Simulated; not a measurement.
# Ca2Br6W, r2SCAN: a self-consistent calculation at fixed positions

Program: an electronic-structure code (development build), plane waves with its own PAW datasets. The cell is a known structure type with other elements put in, at an estimated volume. It was generated, and needn't be a real material.

## Input

Lengths are in Å, energies in eV and positions fractional. Keys for the starting density, mixing and convergence are left out.

```yaml
crystal:
  lattice:
    - [0.0, 5.009871, 5.009871]
    - [5.009871, 0.0, 5.009871]
    - [5.009871, 5.009871, 0.0]
  atoms:
    - { symbol: Ca, position: [0.25, 0.25, 0.25] }
    - { symbol: Ca, position: [0.75, 0.75, 0.75] }
    - { symbol: Br, position: [0.75979, 0.24021, 0.24021] }
    - { symbol: Br, position: [0.24021, 0.75979, 0.24021] }
    - { symbol: Br, position: [0.24021, 0.75979, 0.75979] }
    - { symbol: Br, position: [0.75979, 0.24021, 0.75979] }
    - { symbol: Br, position: [0.24021, 0.24021, 0.75979] }
    - { symbol: Br, position: [0.75979, 0.75979, 0.24021] }
    - { symbol: W, position: [0.0, 0.0, 0.0] }
kpoints:
  mp_grid: { grid: [3, 3, 3], shift: [0.0, 0.0, 0.0] }
magnetization:
  spin_polarized: true
  magnetic_field: -21.62
scf:
  occupations: { method: gaussian, width: 0.1039 }
hamiltonian:
  pseudopotentials: { kind: paw }
  xc: r2scan
basis:
  ecutwfc: 500
```

## Result

- Free energy: -30806.6362 eV per cell, -3422.9596 eV per atom (its zero depends on the PAW datasets)
- Energy extrapolated to zero smearing: -30806.6234 eV per cell
- Valence electrons: 76
- k-points at the start of the run: 4
- Spin: collinear
- Total spin moment of the cell: about -2.2 μB

Electrons near each atom are the smooth valence density's integral over a sphere (radii in Å: Ca 1.40, Br 1.40, W 1.40). The spheres may overlap, only waves up to 11 Å⁻¹ are summed, and the values aren't ionic charges. The spin moments are the program's own, from other spheres that don't overlap.

| Atom | Electrons | Spin moment, μB |
|---|---|---|
| Ca 1 | 8.15 | 0.02 |
| Ca 2 | 8.15 | 0.02 |
| Br 3 | 6.26 | -0.02 |
| Br 4 | 6.26 | -0.02 |
| Br 5 | 6.26 | -0.02 |
| Br 6 | 6.26 | -0.02 |
| Br 7 | 6.26 | -0.02 |
| Br 8 | 6.26 | -0.02 |
| W 9 | 12.98 | -1.26 |

Long-wave Fourier components of the smooth valence density, as its integral over the cell times exp(-iG·r), in electrons:

| h k l | d, Å | Re | Im |
|---|---|---|---|
| 0 0 1 | 5.785 | 13.6 | 0.00 |
| 0 1 0 | 5.785 | 13.6 | 0.00 |
| 1 0 0 | 5.785 | 13.6 | 0.00 |
| 1 1 1 | 5.785 | 13.6 | 0.00 |
| 0 1 1 | 5.010 | 6.40 | 0.00 |
| 1 0 1 | 5.010 | 6.40 | 0.00 |
| 1 1 0 | 5.010 | 6.40 | 0.00 |
| 0 1 -1 | 3.542 | 13.7 | 0.00 |
| 1 0 -1 | 3.542 | 13.7 | 0.00 |
| 1 1 2 | 3.542 | 13.7 | 0.00 |
| 1 2 1 | 3.542 | 13.7 | 0.00 |
| 1 -1 0 | 3.542 | 13.7 | 0.00 |
| 2 1 1 | 3.542 | 13.7 | 0.00 |
| 0 1 2 | 3.021 | 7.17 | 0.00 |

This state isn't known to be the ground state.
